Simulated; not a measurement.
# Sm2Cs2Se6Zn2, PBE: a self-consistent calculation at fixed positions

Program: an electronic-structure code (development build), plane waves with its own PAW datasets. The cell matches entry 4317670 of the Crystallography Open Database, at 1.047 times its volume per atom.

## Input

Lengths are in Å, energies in eV and positions fractional. Keys for the starting density, mixing and convergence are left out.

```yaml
crystal:
  lattice:
    - [4.258131, 0.0, 0.0]
    - [2.129066, -7.997894, 0.0]
    - [0.0, 0.0, -11.273106]
  atoms:
    - { symbol: Sm, position: [0.0, 0.0, 0.0] }
    - { symbol: Sm, position: [0.0, 0.0, 0.5] }
    - { symbol: Cs, position: [0.74053, 0.51894, 0.75] }
    - { symbol: Cs, position: [0.25947, 0.48106, 0.25] }
    - { symbol: Se, position: [0.37981, 0.24038, 0.93795] }
    - { symbol: Se, position: [0.62019, 0.75962, 0.43795] }
    - { symbol: Se, position: [0.62019, 0.75962, 0.06205] }
    - { symbol: Se, position: [0.37981, 0.24038, 0.56205] }
    - { symbol: Se, position: [0.05473, 0.89054, 0.75] }
    - { symbol: Se, position: [0.94527, 0.10946, 0.25] }
    - { symbol: Zn, position: [0.45985, 0.0803, 0.75] }
    - { symbol: Zn, position: [0.54015, 0.9197, 0.25] }
kpoints:
  mp_grid: { grid: [5, 3, 2], shift: [0.0, 0.5, 0.5] }
magnetization:
  spin_polarized: false
scf:
  occupations: { method: fermi_dirac }
  lower_state_search: "off"
hamiltonian:
  pseudopotentials: { kind: paw }
  xc: pbe
basis:
  ecutwfc: 420
```

## Result

- Free energy: -67290.7544 eV per cell, -5607.5629 eV per atom (its zero depends on the PAW datasets)
- Energy extrapolated to zero smearing: -67289.9426 eV per cell
- Valence electrons: 170
- k-points at the start of the run: 8
- Spin: not polarised

Electrons near each atom are the smooth valence density's integral over a sphere (radii in Å: Sm 1.40, Cs 1.40, Se 1.40, Zn 1.40). The spheres may overlap, only waves up to 11 Å⁻¹ are summed, and the values aren't ionic charges.

| Atom | Electrons |
|---|---|
| Sm 1 | 13.61 |
| Sm 2 | 13.61 |
| Cs 3 | 6.70 |
| Cs 4 | 6.70 |
| Se 5 | 15.06 |
| Se 6 | 15.06 |
| Se 7 | 15.06 |
| Se 8 | 15.06 |
| Se 9 | 15.09 |
| Se 10 | 15.09 |
| Zn 11 | 11.24 |
| Zn 12 | 11.24 |

Long-wave Fourier components of the smooth valence density, as its integral over the cell times exp(-iG·r), in electrons:

| h k l | d, Å | Re | Im |
|---|---|---|---|
| 0 1 0 | 7.998 | 60.4 | 0.00 |
| 0 1 1 | 6.523 | 12.6 | 0.00 |
| 0 1 -1 | 6.523 | -12.6 | 0.00 |
| 0 0 2 | 5.637 | 4.21 | 0.00 |
| 0 1 2 | 4.607 | -1.75 | 0.00 |
| 0 1 -2 | 4.607 | -1.75 | 0.00 |
| 1 0 0 | 4.115 | -10.6 | 0.00 |
| 1 1 0 | 4.115 | -10.6 | 0.00 |
| 0 2 0 | 3.999 | -4.87 | 0.00 |
| 1 0 1 | 3.865 | 17.3 | 0.00 |
| 1 0 -1 | 3.865 | -17.3 | 0.00 |
| 1 1 1 | 3.865 | -17.3 | 0.00 |
| 1 1 -1 | 3.865 | 17.3 | 0.00 |
| 0 2 1 | 3.769 | -4.24 | 0.00 |

This state isn't known to be the ground state.
